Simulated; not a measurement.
# Pt2Si2Tm, PBE: a self-consistent calculation at fixed positions

Program: an electronic-structure code (development build), plane waves with its own PAW datasets. The cell is a slab in vacuum. It was generated, and needn't be a real material.

## Input

Lengths are in Å, energies in eV and positions fractional. Keys for the starting density, mixing and convergence are left out.

```yaml
crystal:
  lattice:
    - [5.600409, 0.0, 0.0]
    - [1.440574, -3.743018, 0.0]
    - [0.0, 0.0, 19.75567561]
  atoms:
    - { symbol: Pt, position: [0.566565, 0.17504, 0.45782267], spin: 0.0 }
    - { symbol: Pt, position: [0.696339, 0.641202, 0.54623373], spin: 0.0 }
    - { symbol: Si, position: [0.538922, 0.174787, 0.5697439], spin: 0.0 }
    - { symbol: Si, position: [0.804367, 0.579348, 0.4302561], spin: 0.0 }
    - { symbol: Tm, position: [0.152519, 0.863644, 0.49728825], spin: 2.0 }
kpoints:
  mp_grid: { grid: [4, 5, 1], shift: [0.0, 0.5, 0.0] }
magnetization:
  spin_polarized: true
scf:
  occupations: { method: fermi_dirac, width: 0.1376 }
hamiltonian:
  pseudopotentials: { kind: paw }
  xc: pbe
efield:
  axis: 3
  dipole_correction: true
basis:
  ecutwfc: 420
```

## Result

- Free energy: -39229.3588 eV per cell, -7845.8718 eV per atom (its zero depends on the PAW datasets)
- Energy extrapolated to zero smearing: -39229.0795 eV per cell
- Valence electrons: 67
- k-points at the start of the run: 11
- Spin: collinear
- Total spin moment of the cell: about 1.3 μB

Electrons near each atom are the smooth valence density's integral over a sphere (radii in Å: Pt 1.40, Si 1.40, Tm 1.40). The spheres may overlap, only waves up to 11 Å⁻¹ are summed, and the values aren't ionic charges. The spin moments are the program's own, from other spheres that don't overlap.

| Atom | Electrons | Spin moment, μB |
|---|---|---|
| Pt 1 | 17.31 | 0.00 |
| Pt 2 | 17.46 | 0.00 |
| Si 3 | 4.35 | 0.00 |
| Si 4 | 3.54 | 0.00 |
| Tm 5 | 20.80 | 1.34 |

Long-wave Fourier components of the smooth valence density, as its integral over the cell times exp(-iG·r), in electrons:

| h k l | d, Å | Re | Im |
|---|---|---|---|
| 0 0 1 | 19.756 | -63.9 | 0.05 |
| 0 0 2 | 9.878 | 55.5 | 0.01 |
| 0 0 3 | 6.585 | -43.8 | -0.24 |
| 1 0 0 | 5.227 | -9.12 | 7.36 |
| 1 0 1 | 5.053 | 6.15 | -5.53 |
| 1 0 -1 | 5.053 | 10.1 | -6.65 |
| 0 0 4 | 4.939 | 31.6 | 0.67 |
| 1 0 2 | 4.620 | -1.56 | 1.31 |
| 1 0 -2 | 4.620 | -9.15 | 3.93 |
| 1 0 3 | 4.094 | -3.82 | 4.47 |
| 1 0 -3 | 4.094 | 6.74 | -0.12 |
| 0 0 5 | 3.951 | -20.7 | -1.24 |
| 1 1 0 | 3.746 | 8.22 | 0.68 |
| 0 1 0 | 3.743 | 8.43 | 11.1 |

This state isn't known to be the ground state. An open f shell has many self-consistent states, and a run often ends in a higher one.
